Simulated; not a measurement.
# S16, PBE: a self-consistent calculation at fixed positions

Program: an electronic-structure code (development build), plane waves with its own PAW datasets. The cell is a known structure type with other elements put in, then strained and with its atoms displaced. It was generated, and needn't be a real material.

## Input

Lengths are in Å, energies in eV and positions fractional. Keys for the starting density, mixing and convergence are left out.

```yaml
crystal:
  lattice:
    - [8.197308, 0.009951, 0.13143]
    - [0.009951, 8.037316, 0.022055]
    - [0.093966, 0.015768, 5.645113]
  atoms:
    - { symbol: S, position: [0.127939, 0.167837, 0.110478] }
    - { symbol: S, position: [0.338992, 0.624765, 0.600622] }
    - { symbol: S, position: [0.876232, 0.832515, 0.100524] }
    - { symbol: S, position: [0.67333, 0.375319, 0.601552] }
    - { symbol: S, position: [0.622607, 0.343236, 0.895705] }
    - { symbol: S, position: [0.832192, 0.872261, 0.397322] }
    - { symbol: S, position: [0.379281, 0.660613, 0.898029] }
    - { symbol: S, position: [0.162902, 0.128447, 0.404844] }
    - { symbol: S, position: [0.374752, 0.333152, 0.387135] }
    - { symbol: S, position: [0.159772, 0.877566, 0.891766] }
    - { symbol: S, position: [0.625204, 0.663737, 0.400109] }
    - { symbol: S, position: [0.83801, 0.128617, 0.892921] }
    - { symbol: S, position: [0.869027, 0.160917, 0.60231] }
    - { symbol: S, position: [0.668208, 0.622021, 0.118608] }
    - { symbol: S, position: [0.127042, 0.835298, 0.613512] }
    - { symbol: S, position: [0.338303, 0.377445, 0.10759] }
kpoints:
  mp_grid: { grid: [3, 3, 3], shift: [0.0, 0.5, 0.0] }
magnetization:
  spin_polarized: false
scf:
  occupations: { method: fermi_dirac }
  lower_state_search: "off"
hamiltonian:
  pseudopotentials: { kind: paw }
  xc: pbe
basis:
  ecutwfc: 420
```

## Result

- Free energy: -14414.2238 eV per cell, -900.8890 eV per atom (its zero depends on the PAW datasets)
- Energy extrapolated to zero smearing: -14414.1344 eV per cell
- Valence electrons: 96
- k-points at the start of the run: 14
- Spin: not polarised

Electrons near each atom are the smooth valence density's integral over a sphere (radii in Å: S 1.32). The spheres may overlap, only waves up to 11 Å⁻¹ are summed, and the values aren't ionic charges.

| Atom | Electrons |
|---|---|
| S 1 | 5.97 |
| S 2 | 5.92 |
| S 3 | 5.95 |
| S 4 | 6.00 |
| S 5 | 5.99 |
| S 6 | 5.95 |
| S 7 | 5.90 |
| S 8 | 5.98 |
| S 9 | 6.12 |
| S 10 | 6.13 |
| S 11 | 6.14 |
| S 12 | 6.06 |
| S 13 | 6.10 |
| S 14 | 6.13 |
| S 15 | 6.13 |
| S 16 | 6.14 |

Long-wave Fourier components of the smooth valence density, as its integral over the cell times exp(-iG·r), in electrons:

| h k l | d, Å | Re | Im |
|---|---|---|---|
| 1 0 0 | 8.194 | -0.04 | 0.49 |
| 0 1 0 | 8.037 | -0.68 | -0.10 |
| 1 1 0 | 5.744 | 27.1 | -0.39 |
| 1 -1 0 | 5.731 | 27.8 | -0.21 |
| 0 0 1 | 5.643 | -0.51 | -0.18 |
| 1 0 1 | 4.720 | 0.10 | 0.20 |
| 0 1 1 | 4.630 | -0.66 | 0.78 |
| 0 1 -1 | 4.606 | 0.03 | -0.73 |
| 1 0 -1 | 4.578 | 0.11 | -0.99 |
| 2 0 0 | 4.097 | -14.6 | 0.26 |
| 1 1 1 | 4.081 | 0.40 | 23.6 |
| 1 -1 1 | 4.060 | 0.26 | -23.0 |
| 0 2 0 | 4.019 | -13.9 | -0.05 |
| 1 -1 -1 | 3.983 | 0.06 | 21.7 |

This state isn't known to be the ground state.
